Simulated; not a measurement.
# LuO6RuBa2, r2SCAN: a self-consistent calculation at fixed positions

Program: an electronic-structure code (development build), plane waves with its own PAW datasets. The cell is strained, with displaced atoms. It was generated, and needn't be a real material.

## Input

Lengths are in Å, energies in eV and positions fractional. Keys for the starting density, mixing and convergence are left out.

```yaml
crystal:
  lattice:
    - [0.00109, 4.261104, 4.212332]
    - [4.279508, -0.049127, 4.26255]
    - [4.120702, 4.152515, 0.109678]
  atoms:
    - { symbol: Lu, position: [0.014144, 0.983644, 0.993496] }
    - { symbol: O, position: [0.708775, 0.286062, 0.276108] }
    - { symbol: O, position: [0.208668, 0.767674, 0.279713] }
    - { symbol: O, position: [0.256897, 0.727941, 0.748229] }
    - { symbol: O, position: [0.73427, 0.261748, 0.747456] }
    - { symbol: O, position: [0.277197, 0.238674, 0.740095] }
    - { symbol: O, position: [0.714897, 0.766697, 0.255374] }
    - { symbol: Ru, position: [0.50147, 0.525089, 0.482555] }
    - { symbol: Ba, position: [0.256643, 0.267726, 0.247321] }
    - { symbol: Ba, position: [0.7626, 0.752755, 0.762823] }
kpoints:
  mp_grid: { grid: [4, 4, 4], shift: [0.5, 0.5, 0.5] }
magnetization:
  spin_polarized: true
  magnetic_field: -7.33
scf:
  occupations: { method: fermi_dirac }
hamiltonian:
  pseudopotentials: { kind: paw }
  xc: r2scan
basis:
  ecutwfc: 500
```

## Result

- Free energy: -35985.7112 eV per cell, -3598.5711 eV per atom (its zero depends on the PAW datasets)
- Energy extrapolated to zero smearing: -35985.7096 eV per cell
- Valence electrons: 97
- k-points at the start of the run: 32
- Spin: collinear
- Total spin moment of the cell: about -3.0 μB

Electrons near each atom are the smooth valence density's integral over a sphere (radii in Å: Lu 1.40, O 0.95, Ru 1.40, Ba 1.40). The spheres may overlap, only waves up to 11 Å⁻¹ are summed, and the values aren't ionic charges. The spin moments are the program's own, from other spheres that don't overlap.

| Atom | Electrons | Spin moment, μB |
|---|---|---|
| Lu 1 | 23.31 | -0.01 |
| O 2 | 5.69 | -0.27 |
| O 3 | 5.71 | -0.07 |
| O 4 | 5.75 | -0.13 |
| O 5 | 5.65 | -0.07 |
| O 6 | 5.66 | -0.06 |
| O 7 | 5.74 | -0.18 |
| Ru 8 | 15.48 | -1.48 |
| Ba 9 | 7.35 | -0.01 |
| Ba 10 | 7.36 | -0.01 |

Long-wave Fourier components of the smooth valence density, as its integral over the cell times exp(-iG·r), in electrons:

| h k l | d, Å | Re | Im |
|---|---|---|---|
| 0 1 0 | 4.953 | 7.06 | 4.19 |
| 1 1 1 | 4.878 | 5.76 | 1.87 |
| 1 0 0 | 4.874 | 5.67 | -1.92 |
| 0 0 1 | 4.709 | 6.49 | -0.24 |
| 1 0 1 | 4.229 | 31.3 | 0.98 |
| 0 1 1 | 4.195 | 31.5 | 2.71 |
| 1 1 0 | 4.180 | 31.3 | 1.19 |
| 1 -1 0 | 3.036 | 24.8 | -5.31 |
| 1 2 1 | 3.020 | 24.3 | -1.20 |
| 2 1 1 | 2.996 | 24.4 | -3.89 |
| 0 1 -1 | 2.950 | 23.4 | -0.98 |
| 1 1 2 | 2.923 | 23.8 | 2.75 |
| 1 0 -1 | 2.905 | 23.5 | -2.85 |
| 0 2 1 | 2.581 | 13.9 | 4.51 |

This state isn't known to be the ground state.
